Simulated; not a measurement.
# Pd2Ga2, a composed functional: a self-consistent calculation at fixed positions

Program: an electronic-structure code (development build), plane waves with its own PAW datasets. The cell is a crystal's, with a point defect. It was generated, and needn't be a real material.

## Input

Lengths are in Å, energies in eV and positions fractional. Keys for the starting density, mixing and convergence are left out.

```yaml
crystal:
  lattice:
    - [-0.034551, 4.354792, 0.026796]
    - [4.308766, -0.034551, -0.024633]
    - [2.166289, 2.128378, -5.047857]
  atoms:
    - { symbol: Pd, position: [0.719933, 0.315619, 0.476785] }
    - { symbol: Pd, position: [0.177642, 0.745305, 0.521609] }
    - { symbol: Ga, position: [0.374371, 0.348685, 0.259124] }
    - { symbol: Ga, position: [0.654624, 0.585096, 0.756063] }
kpoints:
  mp_grid: { grid: [5, 5, 4], shift: [0.0, 0.5, 0.5] }
magnetization:
  spin_polarized: false
scf:
  occupations: { method: methfessel_paxton, width: 0.0875 }
  lower_state_search: "off"
hamiltonian:
  pseudopotentials: { kind: paw }
  xc: { exchange: r2scan, correlation: pbe }
basis:
  ecutwfc: 500
```

## Result

- Free energy: -21549.1982 eV per cell, -5387.2995 eV per atom (its zero depends on the PAW datasets)
- Energy extrapolated to zero smearing: -21549.1982 eV per cell
- Valence electrons: 62
- k-points at the start of the run: 50
- Spin: not polarised

Electrons near each atom are the smooth valence density's integral over a sphere (radii in Å: Pd 1.40, Ga 1.40). The spheres may overlap, only waves up to 11 Å⁻¹ are summed, and the values aren't ionic charges.

| Atom | Electrons |
|---|---|
| Pd 1 | 17.38 |
| Pd 2 | 17.47 |
| Ga 3 | 12.23 |
| Ga 4 | 12.44 |

Long-wave Fourier components of the smooth valence density, as the integral over the cell of the density times exp(-iG·r), in electrons:

| h k l | d, Å | Re | Im |
|---|---|---|---|
| 0 0 1 | 5.048 | -30.5 | -0.14 |
| 1 0 0 | 4.016 | -9.53 | 2.38 |
| 1 0 1 | 3.980 | -15.4 | 2.24 |
| 0 1 1 | 3.979 | -11.4 | -2.62 |
| 0 1 0 | 3.946 | -20.8 | -1.97 |
| 1 -1 0 | 3.087 | -3.15 | -17.2 |
| 1 1 1 | 3.038 | -4.54 | -1.89 |
| 1 0 -1 | 2.679 | 7.69 | -2.40 |
| 0 1 2 | 2.667 | 13.8 | 1.21 |
| 1 -1 -1 | 2.654 | 15.9 | 10.9 |
| 1 0 2 | 2.647 | 7.87 | -3.07 |
| 0 1 -1 | 2.638 | 18.3 | 1.47 |
| 1 -1 1 | 2.614 | 19.5 | 9.27 |
| 1 1 0 | 2.604 | 18.3 | 2.46 |

This state isn't known to be the ground state.
